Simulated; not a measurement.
# EuReO6Sr2, r2SCAN: a self-consistent calculation at fixed positions

Program: an electronic-structure code (development build), plane waves with its own PAW datasets. The cell is a known structure type with other elements put in, at an estimated volume. It was generated, and needn't be a real material.

## Input

Lengths are in Å, energies in eV and positions fractional. Keys for the starting density, mixing and convergence are left out.

```yaml
crystal:
  lattice:
    - [0.0, 4.166967, 4.166967]
    - [4.166967, 0.0, 4.166967]
    - [4.166967, 4.166967, 0.0]
  atoms:
    - { symbol: Eu, position: [0.5, 0.5, 0.5] }
    - { symbol: Re, position: [0.0, 0.0, 0.0] }
    - { symbol: O, position: [0.75, 0.25, 0.25] }
    - { symbol: O, position: [0.25, 0.75, 0.25] }
    - { symbol: O, position: [0.25, 0.75, 0.75] }
    - { symbol: O, position: [0.75, 0.25, 0.75] }
    - { symbol: O, position: [0.25, 0.25, 0.75] }
    - { symbol: O, position: [0.75, 0.75, 0.25] }
    - { symbol: Sr, position: [0.25, 0.25, 0.25] }
    - { symbol: Sr, position: [0.75, 0.75, 0.75] }
kpoints:
  mp_grid: { grid: [4, 4, 4], shift: [0.0, 0.0, 0.0] }
magnetization:
  spin_polarized: false
scf:
  occupations: { method: gaussian, width: 0.0264 }
  lower_state_search: standard
hamiltonian:
  pseudopotentials: { kind: paw }
  xc: r2scan
basis:
  ecutwfc: 500
```

## Result

- Free energy: -30185.3800 eV per cell, -3018.5380 eV per atom (its zero depends on the PAW datasets)
- Energy extrapolated to zero smearing: -30185.3785 eV per cell
- Valence electrons: 88
- k-points at the start of the run: 8
- Spin: not polarised

Electrons near each atom are the smooth valence density's integral over a sphere (radii in Å: Eu 1.40, Re 1.40, O 0.95, Sr 1.40). The spheres may overlap, only waves up to 11 Å⁻¹ are summed, and the values aren't ionic charges.

| Atom | Electrons |
|---|---|
| Eu 1 | 15.56 |
| Re 2 | 13.65 |
| O 3 | 5.71 |
| O 4 | 5.71 |
| O 5 | 5.71 |
| O 6 | 5.71 |
| O 7 | 5.71 |
| O 8 | 5.71 |
| Sr 9 | 7.94 |
| Sr 10 | 7.94 |

Long-wave Fourier components of the smooth valence density, as its integral over the cell times exp(-iG·r), in electrons:

| h k l | d, Å | Re | Im |
|---|---|---|---|
| 0 0 1 | 4.812 | -1.75 | 0.00 |
| 0 1 0 | 4.812 | -1.75 | 0.00 |
| 1 0 0 | 4.812 | -1.75 | 0.00 |
| 1 1 1 | 4.812 | -1.75 | 0.00 |
| 0 1 1 | 4.167 | 20.7 | 0.00 |
| 1 0 1 | 4.167 | 20.7 | 0.00 |
| 1 1 0 | 4.167 | 20.7 | 0.00 |
| 0 1 -1 | 2.946 | 17.4 | 0.00 |
| 1 0 -1 | 2.946 | 17.4 | 0.00 |
| 1 1 2 | 2.946 | 17.4 | 0.00 |
| 1 2 1 | 2.946 | 17.4 | 0.00 |
| 1 -1 0 | 2.946 | 17.4 | 0.00 |
| 2 1 1 | 2.946 | 17.4 | 0.00 |
| 0 1 2 | 2.513 | -1.43 | 0.00 |

This state isn't known to be the ground state.
